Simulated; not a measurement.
# AuSn3Pd, PBE: a self-consistent calculation at fixed positions

Program: an electronic-structure code (development build), plane waves with its own PAW datasets. The cell is a known structure type with other elements put in, then strained and with its atoms displaced. It was generated, and needn't be a real material.

## Input

Lengths are in Å, energies in eV and positions fractional. Keys for the starting density, mixing and convergence are left out.

```yaml
crystal:
  lattice:
    - [0.014745, 4.628073, 0.026848]
    - [4.669528, 0.014745, -0.020668]
    - [2.36841, 2.287279, -5.947537]
  atoms:
    - { symbol: Au, position: [0.592997, 0.629966, 0.759183] }
    - { symbol: Sn, position: [0.774465, 0.265781, 0.465945] }
    - { symbol: Sn, position: [0.209828, 0.709032, 0.503356] }
    - { symbol: Pd, position: [0.989171, 0.048737, 0.995261] }
    - { symbol: Sn, position: [0.441245, 0.386102, 0.214941] }
kpoints:
  mp_grid: { grid: [4, 4, 3], shift: [0.5, 0.0, 0.0] }
magnetization:
  spin_polarized: false
scf:
  occupations: { method: fermi_dirac }
  lower_state_search: "off"
hamiltonian:
  pseudopotentials: { kind: paw }
  xc: pbe
basis:
  ecutwfc: 420
```

## Result

- Free energy: -38192.9056 eV per cell, -7638.5811 eV per atom (its zero depends on the PAW datasets)
- Energy extrapolated to zero smearing: -38192.8650 eV per cell
- Valence electrons: 79
- k-points at the start of the run: 24
- Spin: not polarised

Electrons near each atom are the smooth valence density's integral over a sphere (radii in Å: Au 1.40, Sn 1.40, Pd 1.40). The spheres may overlap, only waves up to 11 Å⁻¹ are summed, and the values aren't ionic charges.

| Atom | Electrons |
|---|---|
| Au 1 | 17.83 |
| Sn 2 | 12.30 |
| Sn 3 | 12.26 |
| Pd 4 | 16.90 |
| Sn 5 | 12.36 |

Long-wave Fourier components of the smooth valence density, as its integral over the cell times exp(-iG·r), in electrons:

| h k l | d, Å | Re | Im |
|---|---|---|---|
| 0 0 1 | 5.950 | -3.83 | 3.26 |
| 0 1 1 | 4.360 | -4.66 | -7.14 |
| 0 1 0 | 4.334 | -7.91 | -0.66 |
| 1 0 0 | 4.330 | -3.52 | 5.65 |
| 1 0 1 | 4.296 | -2.05 | -2.08 |
| 1 1 1 | 3.297 | 16.7 | -7.27 |
| 1 -1 0 | 3.276 | 14.6 | 5.05 |
| 0 1 2 | 3.037 | 22.7 | -4.63 |
| 1 0 -1 | 3.029 | 13.8 | 2.77 |
| 0 1 -1 | 3.010 | 27.8 | -2.64 |
| 1 0 2 | 2.995 | 25.7 | -0.30 |
| 0 0 2 | 2.975 | 8.16 | 1.66 |
| 1 -1 -1 | 2.888 | 33.5 | -2.30 |
| 1 1 0 | 2.887 | 31.0 | -4.99 |

This state isn't known to be the ground state.
